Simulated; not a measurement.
# Au2Li4Sb2, a composed functional: a self-consistent calculation at fixed positions

Program: an electronic-structure code (development build), plane waves with its own PAW datasets. The cell is a slab in vacuum. It was generated, and needn't be a real material.

## Input

Lengths are in Å, energies in eV and positions fractional. Keys for the starting density, mixing and convergence are left out.

```yaml
crystal:
  lattice:
    - [4.502187, 0.0, 0.0]
    - [2.241673, -3.931576, 0.0]
    - [0.0, 0.0, 23.78844517]
  atoms:
    - { symbol: Au, position: [0.824493, 0.937376, 0.40858986] }
    - { symbol: Au, position: [0.223085, 0.191242, 0.55539069] }
    - { symbol: Li, position: [0.538809, 0.506804, 0.35731633] }
    - { symbol: Li, position: [0.862337, 0.890506, 0.51862926] }
    - { symbol: Sb, position: [0.194573, 0.255959, 0.44228055] }
    - { symbol: Sb, position: [0.5297, 0.533143, 0.59547343] }
    - { symbol: Li, position: [0.569478, 0.508226, 0.47765762] }
    - { symbol: Li, position: [0.920111, 0.87876, 0.64268367] }
kpoints:
  mp_grid: { grid: [5, 5, 1], shift: [0.0, 0.5, 0.0] }
magnetization:
  spin_polarized: false
scf:
  occupations: { method: cold, width: 0.0496 }
  lower_state_search: "off"
hamiltonian:
  pseudopotentials: { kind: paw }
  xc: { exchange: slater, correlation: lda }
efield:
  axis: 3
  dipole_correction: true
  amplitude: 0.016
basis:
  ecutwfc: 420
```

## Result

- Free energy: -39211.0085 eV per cell, -4901.3761 eV per atom (its zero depends on the PAW datasets)
- Energy extrapolated to zero smearing: -39211.0086 eV per cell
- Valence electrons: 80
- k-points at the start of the run: 13
- Spin: not polarised

Electrons near each atom are the smooth valence density's integral over a sphere (radii in Å: Au 1.40, Li 1.40, Sb 1.40). The spheres may overlap, only waves up to 11 Å⁻¹ are summed, and the values aren't ionic charges.

| Atom | Electrons |
|---|---|
| Au 1 | 17.97 |
| Au 2 | 17.97 |
| Li 3 | 2.51 |
| Li 4 | 2.86 |
| Sb 5 | 13.30 |
| Sb 6 | 13.24 |
| Li 7 | 2.92 |
| Li 8 | 2.51 |

Long-wave Fourier components of the smooth valence density, as its integral over the cell times exp(-iG·r), in electrons:

| h k l | d, Å | Re | Im |
|---|---|---|---|
| 0 0 1 | 23.788 | -69.3 | -0.76 |
| 0 0 2 | 11.894 | 42.0 | 1.24 |
| 0 0 3 | 7.929 | -9.61 | -1.14 |
| 0 0 4 | 5.947 | -16.4 | 0.30 |
| 0 0 5 | 4.758 | 29.8 | 1.17 |
| 0 0 6 | 3.965 | -30.9 | -2.85 |
| 0 1 0 | 3.932 | 6.25 | -13.4 |
| 1 0 0 | 3.911 | 1.11 | -5.40 |
| 1 1 0 | 3.903 | -6.84 | 1.95 |
| 0 1 1 | 3.879 | -4.66 | 5.61 |
| 0 1 -1 | 3.879 | -7.11 | 21.6 |
| 1 0 1 | 3.859 | 4.86 | 0.17 |
| 1 0 -1 | 3.859 | -8.11 | 13.4 |
| 1 1 1 | 3.852 | 17.2 | 2.67 |

This state isn't known to be the ground state.
